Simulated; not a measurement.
# H3CaNi, a composed functional: a self-consistent calculation at fixed positions

Program: an electronic-structure code (development build), plane waves with its own PAW datasets. The cell matches entry 1528847 of the Crystallography Open Database, at 0.976 times its volume per atom.

## Input

Lengths are in Å, energies in eV and positions fractional. Keys for the starting density, mixing and convergence are left out.

```yaml
crystal:
  lattice:
    - [3.521991, 0.0, 0.0]
    - [0.0, 3.521991, 0.0]
    - [0.0, 0.0, 3.521991]
  atoms:
    - { symbol: H, position: [0.5, 0.0, 0.0] }
    - { symbol: H, position: [0.0, 0.5, 0.0] }
    - { symbol: H, position: [0.0, 0.0, 0.5] }
    - { symbol: Ca, position: [0.5, 0.5, 0.5] }
    - { symbol: Ni, position: [0.0, 0.0, 0.0], spin: 2.0 }
kpoints:
  mp_grid: { grid: [3, 3, 3], shift: [0, 0, 0] }
magnetization:
  spin_polarized: true
scf:
  occupations: { method: cold, width: 0.0152 }
  lower_state_search: full
hamiltonian:
  pseudopotentials: { kind: paw }
  xc:
    exchange: pbe
    correlation: pbe
    exx: [{ coeff: 0.194, omega: 0.453 }, { coeff: 0.077 }]
basis:
  ecutwfc: 420
```

## Result

The hybrid ran on the mesh above. Its free energy and density were then corrected to a 5×5×5 mesh, by adding the change that a PBE run showed between the two meshes.

- Free energy: -7705.6435 eV per cell, -1541.1287 eV per atom (its zero depends on the PAW datasets)
- Valence electrons: 31
- Spin: collinear
- Total spin moment of the cell: about 0.2 μB

Electrons near each atom are the smooth valence density's integral over a sphere (radii in Å: H 0.66, Ca 1.40, Ni 1.38). The spheres may overlap, only waves up to 11 Å⁻¹ are summed, and the values aren't ionic charges. The spin moments are the program's own, from other spheres that don't overlap.

| Atom | Electrons | Spin moment, μB |
|---|---|---|
| H 1 | 0.68 | 0.00 |
| H 2 | 0.68 | 0.00 |
| H 3 | 0.68 | 0.00 |
| Ca 4 | 8.58 | 0.01 |
| Ni 5 | 18.05 | 0.31 |

Long-wave Fourier components of the smooth valence density, as its integral over the cell times exp(-iG·r), in electrons:

| h k l | d, Å | Re | Im |
|---|---|---|---|
| 0 0 1 | 3.522 | 9.07 | 0.00 |
| 0 1 0 | 3.522 | 9.08 | 0.00 |
| 1 0 0 | 3.522 | 9.08 | 0.00 |
| 0 1 1 | 2.490 | 16.4 | 0.00 |
| 0 1 -1 | 2.490 | 16.4 | 0.00 |
| 1 0 1 | 2.490 | 16.4 | 0.00 |
| 1 0 -1 | 2.490 | 16.4 | 0.00 |
| 1 1 0 | 2.490 | 16.4 | 0.00 |
| 1 -1 0 | 2.490 | 16.4 | 0.00 |
| 1 1 1 | 2.033 | 5.58 | 0.00 |
| 1 1 -1 | 2.033 | 5.58 | 0.00 |
| 1 -1 1 | 2.033 | 5.58 | 0.00 |
| 1 -1 -1 | 2.033 | 5.58 | 0.00 |
| 0 0 2 | 1.761 | 13.3 | 0.00 |

This state isn't known to be the ground state.
